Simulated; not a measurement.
# B2Os3Y, r2SCAN with spin-orbit coupling: a self-consistent calculation at fixed positions

Program: an electronic-structure code (development build), plane waves with its own PAW datasets. The cell is a known structure type with other elements put in, at an estimated volume. It was generated, and needn't be a real material.

## Input

Lengths are in Å, energies in eV and positions fractional. Keys for the starting density, mixing and convergence are left out.

```yaml
crystal:
  lattice:
    - [5.527424, 0.0, 0.0]
    - [-2.763712, 4.786891, 0.0]
    - [0.0, 0.0, 3.10468]
  atoms:
    - { symbol: B, position: [0.3333, 0.6667, 0.0] }
    - { symbol: B, position: [0.6666, 0.3333, 0.0] }
    - { symbol: Os, position: [0.5, 0.0, 0.5] }
    - { symbol: Os, position: [0.5, 0.5, 0.5] }
    - { symbol: Os, position: [0.0, 0.5, 0.5] }
    - { symbol: "Y", position: [0.0, 0.0, 0.0] }
kpoints:
  mp_grid: { grid: [4, 4, 6], shift: [0.0, 0.0, 0.5] }
magnetization:
  noncollinear: true
  spin_orbit: true
scf:
  occupations: { method: fermi_dirac, width: 0.1414 }
hamiltonian:
  pseudopotentials: { kind: paw_fr }
  xc: r2scan
basis:
  ecutwfc: 500
```

## Result

- Free energy: -38289.3118 eV per cell, -6381.5520 eV per atom (its zero depends on the PAW datasets)
- Energy extrapolated to zero smearing: -38289.1961 eV per cell
- Valence electrons: 65
- k-points at the start of the run: 21
- Spin: spinor wavefunctions, with every site's spin moment under 0.01 μB

Electrons near each atom are the smooth valence density's integral over a sphere (radii in Å: B 1.15, Os 1.40, Y 1.40). The spheres may overlap, only waves up to 11 Å⁻¹ are summed, and the values aren't ionic charges.

| Atom | Electrons |
|---|---|
| B 1 | 3.22 |
| B 2 | 3.22 |
| Os 3 | 15.15 |
| Os 4 | 15.15 |
| Os 5 | 15.15 |
| Y 6 | 8.92 |

Long-wave Fourier components of the smooth valence density, as its integral over the cell times exp(-iG·r), in electrons:

| h k l | d, Å | Re | Im |
|---|---|---|---|
| 0 1 0 | 4.787 | -6.96 | 0.00 |
| 1 0 0 | 4.787 | -6.96 | 0.00 |
| 1 -1 0 | 4.787 | -6.96 | 0.00 |
| 0 0 1 | 3.105 | -19.8 | 0.00 |
| 1 1 0 | 2.764 | -1.43 | 0.00 |
| 1 -2 0 | 2.764 | -1.43 | 0.00 |
| 2 -1 0 | 2.764 | -1.43 | 0.00 |
| 0 1 1 | 2.605 | 11.0 | 0.00 |
| 0 1 -1 | 2.605 | 11.0 | 0.00 |
| 1 0 1 | 2.605 | 11.0 | 0.00 |
| 1 0 -1 | 2.605 | 11.0 | 0.00 |
| 1 -1 1 | 2.605 | 11.0 | 0.00 |
| 1 -1 -1 | 2.605 | 11.0 | 0.00 |
| 0 2 0 | 2.393 | 23.5 | 0.00 |

This state isn't known to be the ground state.
